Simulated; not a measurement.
# ZrGaNi2, r2SCAN: a self-consistent calculation at fixed positions

Program: an electronic-structure code (development build), plane waves with its own PAW datasets. The cell is strained, with displaced atoms. It was generated, and needn't be a real material.

## Input

Lengths are in Å, energies in eV and positions fractional. Keys for the starting density, mixing and convergence are left out.

```yaml
crystal:
  lattice:
    - [0.043108, 3.079046, 3.013949]
    - [3.124201, 0.023745, 3.033311]
    - [3.095933, 3.07014, 0.052014]
  atoms:
    - { symbol: Zr, position: [0.528061, 0.512328, 0.451627] }
    - { symbol: Ga, position: [0.055521, 0.99696, 0.97591] }
    - { symbol: Ni, position: [0.278539, 0.200131, 0.280345] }
    - { symbol: Ni, position: [0.799434, 0.750218, 0.736462] }
kpoints:
  mp_grid: { grid: [5, 5, 5], shift: [0.5, 0.5, 0.5] }
magnetization:
  spin_polarized: false
scf:
  occupations: { method: fermi_dirac }
  lower_state_search: "off"
hamiltonian:
  pseudopotentials: { kind: paw }
  xc: r2scan
basis:
  ecutwfc: 500
```

## Result

- Free energy: -19677.8013 eV per cell, -4919.4503 eV per atom (its zero depends on the PAW datasets)
- Energy extrapolated to zero smearing: -19677.7560 eV per cell
- Valence electrons: 61
- k-points at the start of the run: 63
- Spin: not polarised

Electrons near each atom are the smooth valence density's integral over a sphere (radii in Å: Zr 1.40, Ga 1.40, Ni 1.38). The spheres may overlap, only waves up to 11 Å⁻¹ are summed, and the values aren't ionic charges.

| Atom | Electrons |
|---|---|
| Zr 1 | 10.23 |
| Ga 2 | 12.29 |
| Ni 3 | 17.87 |
| Ni 4 | 17.88 |

Long-wave Fourier components of the smooth valence density, as the integral over the cell of the density times exp(-iG·r), in electrons:

| h k l | d, Å | Re | Im |
|---|---|---|---|
| 1 1 1 | 3.567 | 0.22 | -1.78 |
| 0 1 0 | 3.530 | 7.46 | 1.46 |
| 1 0 0 | 3.500 | 4.28 | -2.62 |
| 0 0 1 | 3.486 | -0.91 | -0.39 |
| 0 1 1 | 3.088 | -12.5 | 0.10 |
| 1 0 1 | 3.063 | -11.3 | 7.09 |
| 1 1 0 | 2.997 | -12.2 | -2.09 |
| 1 1 2 | 2.179 | 32.8 | -3.28 |
| 1 2 1 | 2.176 | 32.7 | -0.96 |
| 1 -1 0 | 2.169 | 30.9 | -11.7 |
| 2 1 1 | 2.154 | 30.3 | -12.4 |
| 0 1 -1 | 2.131 | 31.1 | 2.14 |
| 1 0 -1 | 2.126 | 30.6 | -9.20 |
| 1 2 2 | 1.872 | 5.99 | -0.88 |

This state isn't known to be the ground state. Spin polarisation was switched off, and a magnetic state may lie much lower.
